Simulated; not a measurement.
# LaBi2O4ICo, PBEsol: a self-consistent calculation at fixed positions

Program: an electronic-structure code (development build), plane waves with its own PAW datasets. The cell is a crystal's, with a point defect. It was generated, and needn't be a real material.

## Input

Lengths are in Å, energies in eV and positions fractional. Keys for the starting density, mixing and convergence are left out.

```yaml
crystal:
  lattice:
    - [4.141958, -0.002005, 0.029079]
    - [-0.002005, 4.172648, -0.014283]
    - [0.070178, -0.03447, 9.975153]
  atoms:
    - { symbol: La, position: [0.028168, 0.954777, 0.986913] }
    - { symbol: Bi, position: [0.51221, 0.46332, 0.728468] }
    - { symbol: Bi, position: [0.491738, 0.523974, 0.257004] }
    - { symbol: O, position: [0.503839, 0.033044, 0.859455] }
    - { symbol: O, position: [0.005041, 0.462693, 0.848619] }
    - { symbol: O, position: [0.495851, 0.023039, 0.143107] }
    - { symbol: O, position: [0.979239, 0.495143, 0.166404] }
    - { symbol: I, position: [0.008151, 0.983347, 0.505235] }
    - { symbol: Co, position: [0.518732, 0.378891, 0.497322] }
kpoints:
  mp_grid: { grid: [4, 4, 2], shift: [0.5, 0.0, 0.5] }
magnetization:
  spin_polarized: false
scf:
  occupations: { method: fermi_dirac }
  lower_state_search: "off"
hamiltonian:
  pseudopotentials: { kind: paw }
  xc: pbesol
basis:
  ecutwfc: 420
```

## Result

- Free energy: -45415.3111 eV per cell, -5046.1457 eV per atom (its zero depends on the PAW datasets)
- Energy extrapolated to zero smearing: -45415.2365 eV per cell
- Valence electrons: 99
- k-points at the start of the run: 16
- Spin: not polarised

Electrons near each atom are the smooth valence density's integral over a sphere (radii in Å: La 1.40, Bi 1.40, O 0.95, I 1.40, Co 1.39). The spheres may overlap, only waves up to 11 Å⁻¹ are summed, and the values aren't ionic charges.

| Atom | Electrons |
|---|---|
| La 1 | 8.18 |
| Bi 2 | 12.76 |
| Bi 3 | 12.75 |
| O 4 | 5.59 |
| O 5 | 5.57 |
| O 6 | 5.55 |
| O 7 | 5.57 |
| I 8 | 15.08 |
| Co 9 | 16.79 |

Long-wave Fourier components of the smooth valence density, as its integral over the cell times exp(-iG·r), in electrons:

| h k l | d, Å | Re | Im |
|---|---|---|---|
| 0 0 1 | 9.974 | -11.4 | 0.57 |
| 0 0 2 | 4.987 | 6.76 | -0.79 |
| 0 1 0 | 4.173 | -12.0 | -10.9 |
| 1 0 0 | 4.142 | -16.0 | 0.73 |
| 0 1 -1 | 3.859 | 1.99 | 6.90 |
| 1 0 1 | 3.844 | 7.85 | -0.91 |
| 0 1 1 | 3.840 | 10.7 | 9.85 |
| 1 0 -1 | 3.806 | 9.00 | -2.81 |
| 0 0 3 | 3.325 | -32.8 | 3.83 |
| 0 1 -2 | 3.211 | 22.6 | -6.22 |
| 1 0 2 | 3.208 | 17.2 | 1.24 |
| 0 1 2 | 3.189 | 23.9 | -4.52 |
| 1 0 -2 | 3.164 | 15.4 | -1.60 |
| 1 -1 0 | 2.941 | 18.7 | -14.6 |

This state isn't known to be the ground state.
